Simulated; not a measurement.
# PbSr3O, PBE with spin-orbit coupling: a self-consistent calculation at fixed positions

Program: an electronic-structure code (development build), plane waves with its own PAW datasets. The cell is strained, with displaced atoms. It was generated, and needn't be a real material.

## Input

Lengths are in Å, energies in eV and positions fractional. Keys for the starting density, mixing and convergence are left out.

```yaml
crystal:
  lattice:
    - [5.174259, -0.079422, 0.025103]
    - [-0.079422, 5.335368, 0.019806]
    - [0.025103, 0.019806, 5.238992]
  atoms:
    - { symbol: Pb, position: [0.491123, 0.499674, 0.529382] }
    - { symbol: Sr, position: [0.478569, 0.999139, 0.991422] }
    - { symbol: Sr, position: [0.020907, 0.494099, 0.997106] }
    - { symbol: Sr, position: [0.975211, 0.988283, 0.494224] }
    - { symbol: O, position: [0.986492, 0.003783, 0.012658] }
kpoints:
  mp_grid: { grid: [4, 4, 4], shift: [0.0, 0.0, 0.0] }
magnetization:
  noncollinear: true
  spin_orbit: true
scf:
  occupations: { method: gaussian, width: 0.2329 }
hamiltonian:
  pseudopotentials: { kind: paw_fr }
  xc: pbe
basis:
  ecutwfc: 420
```

## Result

- Free energy: -23151.6898 eV per cell, -4630.3380 eV per atom (its zero depends on the PAW datasets)
- Energy extrapolated to zero smearing: -23151.6859 eV per cell
- Valence electrons: 50
- k-points at the start of the run: 36
- Spin: spinor wavefunctions, with every site's spin moment under 0.01 μB

Electrons near each atom are the smooth valence density's integral over a sphere (radii in Å: Pb 1.40, Sr 1.40, O 0.95). The spheres may overlap, only waves up to 11 Å⁻¹ are summed, and the values aren't ionic charges.

| Atom | Electrons |
|---|---|
| Pb 1 | 12.15 |
| Sr 2 | 8.06 |
| Sr 3 | 8.05 |
| Sr 4 | 8.05 |
| O 5 | 5.59 |

Long-wave Fourier components of the smooth valence density, as the integral over the cell of the density times exp(-iG·r), in electrons:

| h k l | d, Å | Re | Im |
|---|---|---|---|
| 0 1 0 | 5.333 | 1.53 | 0.15 |
| 0 0 1 | 5.239 | 1.72 | 1.90 |
| 1 0 0 | 5.172 | 1.46 | -0.96 |
| 1 -1 0 | 3.771 | 8.72 | 1.76 |
| 0 1 1 | 3.752 | 8.47 | -2.84 |
| 0 1 -1 | 3.723 | 8.40 | 1.40 |
| 1 0 1 | 3.699 | 8.64 | -3.95 |
| 1 0 -1 | 3.663 | 8.13 | 1.04 |
| 1 1 0 | 3.658 | 8.38 | 1.84 |
| 1 -1 1 | 3.063 | -16.9 | 0.42 |
| 1 -1 -1 | 3.058 | -16.9 | -0.63 |
| 1 1 1 | 3.017 | -16.5 | -0.90 |
| 1 1 -1 | 2.982 | -16.3 | -1.90 |
| 0 2 0 | 2.667 | 22.6 | 0.74 |

This state isn't known to be the ground state.
